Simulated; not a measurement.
# Mn2As2, r2SCAN: a self-consistent calculation at fixed positions

Program: an electronic-structure code (development build), plane waves with its own PAW datasets. The cell is a known structure type with other elements put in, at an estimated volume. It was generated, and needn't be a real material.

## Input

Lengths are in Å, energies in eV and positions fractional. Keys for the starting density, mixing and convergence are left out.

```yaml
crystal:
  lattice:
    - [5.25943572, 2.62971786, 2.62971786]
    - [2.62971786, 5.25943572, 2.62971786]
    - [2.62971786, 2.62971786, 5.25943572]
  atoms:
    - { symbol: Mn, position: [0.0, 0.0, 0.0], spin: 4.0 }
    - { symbol: Mn, position: [0.5, 0.5, 0.5], spin: 4.0 }
    - { symbol: As, position: [0.25, 0.25, 0.25] }
    - { symbol: As, position: [0.75, 0.75, 0.75] }
kpoints:
  mp_grid: { grid: [6, 6, 6], shift: [0.0, 0.0, 0.0] }
magnetization:
  spin_polarized: true
scf:
  occupations: { method: fermi_dirac, width: 0.0732 }
hamiltonian:
  pseudopotentials: { kind: paw }
  xc: r2scan
basis:
  ecutwfc: 500
```

## Result

- Free energy: -17538.7541 eV per cell, -4384.6885 eV per atom (its zero depends on the PAW datasets)
- Energy extrapolated to zero smearing: -17538.7443 eV per cell
- Valence electrons: 60
- k-points at the start of the run: 32
- Spin: collinear
- Total spin moment of the cell: about 8.0 μB

Electrons near each atom are the smooth valence density's integral over a sphere (radii in Å: Mn 1.40, As 1.40). The spheres may overlap, only waves up to 11 Å⁻¹ are summed, and the values aren't ionic charges. The spin moments are the program's own, from other spheres that don't overlap.

| Atom | Electrons | Spin moment, μB |
|---|---|---|
| Mn 1 | 14.12 | 4.01 |
| Mn 2 | 14.12 | 4.01 |
| As 3 | 14.25 | -0.18 |
| As 4 | 14.25 | -0.18 |

Long-wave Fourier components of the smooth valence density, as its integral over the cell times exp(-iG·r), in electrons:

| h k l | d, Å | Re | Im |
|---|---|---|---|
| 0 1 1 | 3.037 | 0.43 | 0.00 |
| 1 0 1 | 3.037 | 0.43 | 0.00 |
| 1 1 0 | 3.037 | 0.43 | 0.00 |
| 2 2 2 | 3.037 | 0.44 | 0.00 |
| 1 1 2 | 2.630 | 37.2 | 0.00 |
| 1 2 1 | 2.630 | 37.2 | 0.00 |
| 2 1 1 | 2.630 | 37.2 | 0.00 |
| 0 1 -1 | 1.859 | 27.1 | 0.00 |
| 1 0 -1 | 1.859 | 27.1 | 0.00 |
| 1 -1 0 | 1.859 | 27.1 | 0.00 |
| 2 3 3 | 1.859 | 27.1 | 0.00 |
| 3 2 3 | 1.859 | 27.1 | 0.00 |
| 3 3 2 | 1.859 | 27.1 | 0.00 |
| 1 2 3 | 1.586 | 0.60 | 0.00 |

This state isn't known to be the ground state.
